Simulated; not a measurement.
# Tm2Si2O6F, r2SCAN: a self-consistent calculation at fixed positions

Program: an electronic-structure code (development build), plane waves with its own PAW datasets. The cell is a crystal's, with a point defect. It was generated, and needn't be a real material.

## Input

Lengths are in Å, energies in eV and positions fractional. Keys for the starting density, mixing and convergence are left out.

```yaml
crystal:
  lattice:
    - [3.37566, 4.645148, 0.057518]
    - [3.351273, -4.626472, -0.119756]
    - [0.987023, -0.088834, -5.064736]
  atoms:
    - { symbol: Tm, position: [0.704206, 0.322402, 0.508395] }
    - { symbol: Tm, position: [0.288882, 0.679189, 0.510073] }
    - { symbol: Si, position: [0.217681, 0.215949, 0.094411] }
    - { symbol: Si, position: [0.780387, 0.793748, 0.917082] }
    - { symbol: O, position: [0.384988, 0.389638, 0.817489] }
    - { symbol: O, position: [0.618507, 0.607629, 0.201434] }
    - { symbol: O, position: [0.019948, 0.989475, 0.986967] }
    - { symbol: O, position: [0.402113, 0.114581, 0.236659] }
    - { symbol: F, position: [0.901542, 0.623335, 0.725734] }
    - { symbol: O, position: [0.577548, 0.906267, 0.695945] }
    - { symbol: O, position: [0.055864, 0.386028, 0.258583] }
kpoints:
  mp_grid: { grid: [4, 4, 4], shift: [0.5, 0.5, 0.5] }
magnetization:
  spin_polarized: false
scf:
  occupations: { method: fermi_dirac }
  lower_state_search: standard
hamiltonian:
  pseudopotentials: { kind: paw }
  xc: r2scan
basis:
  ecutwfc: 500
```

## Result

- Free energy: -31358.3222 eV per cell, -2850.7566 eV per atom (its zero depends on the PAW datasets)
- Energy extrapolated to zero smearing: -31357.9853 eV per cell
- Valence electrons: 97
- k-points at the start of the run: 32
- Spin: not polarised

Electrons near each atom are the smooth valence density's integral over a sphere (radii in Å: Tm 1.40, Si 1.40, O 0.95, F 0.96). The spheres may overlap, only waves up to 11 Å⁻¹ are summed, and the values aren't ionic charges.

| Atom | Electrons |
|---|---|
| Tm 1 | 20.89 |
| Tm 2 | 20.84 |
| Si 3 | 6.92 |
| Si 4 | 5.85 |
| O 5 | 5.85 |
| O 6 | 5.80 |
| O 7 | 6.01 |
| O 8 | 5.89 |
| F 9 | 6.84 |
| O 10 | 5.73 |
| O 11 | 5.76 |

Long-wave Fourier components of the smooth valence density, as its integral over the cell times exp(-iG·r), in electrons:

| h k l | d, Å | Re | Im |
|---|---|---|---|
| 1 0 0 | 5.403 | -11.5 | 0.26 |
| 0 1 0 | 5.339 | -19.1 | 0.46 |
| 0 0 1 | 5.053 | -28.1 | 2.66 |
| 1 -1 0 | 4.633 | -15.9 | -3.76 |
| 0 1 1 | 4.062 | 8.91 | -2.19 |
| 1 0 1 | 3.985 | 7.07 | -2.60 |
| 1 -1 -1 | 3.480 | 36.6 | -0.49 |
| 1 0 -1 | 3.453 | 16.4 | -1.99 |
| 0 1 -1 | 3.373 | 25.4 | -1.23 |
| 1 -1 1 | 3.353 | 36.8 | -2.47 |
| 1 1 0 | 3.295 | 17.0 | -0.51 |
| 1 1 1 | 3.055 | -35.9 | 1.51 |
| 2 -1 0 | 2.811 | 23.3 | -0.61 |
| 1 -2 0 | 2.784 | 24.0 | 0.57 |

This state isn't known to be the ground state.
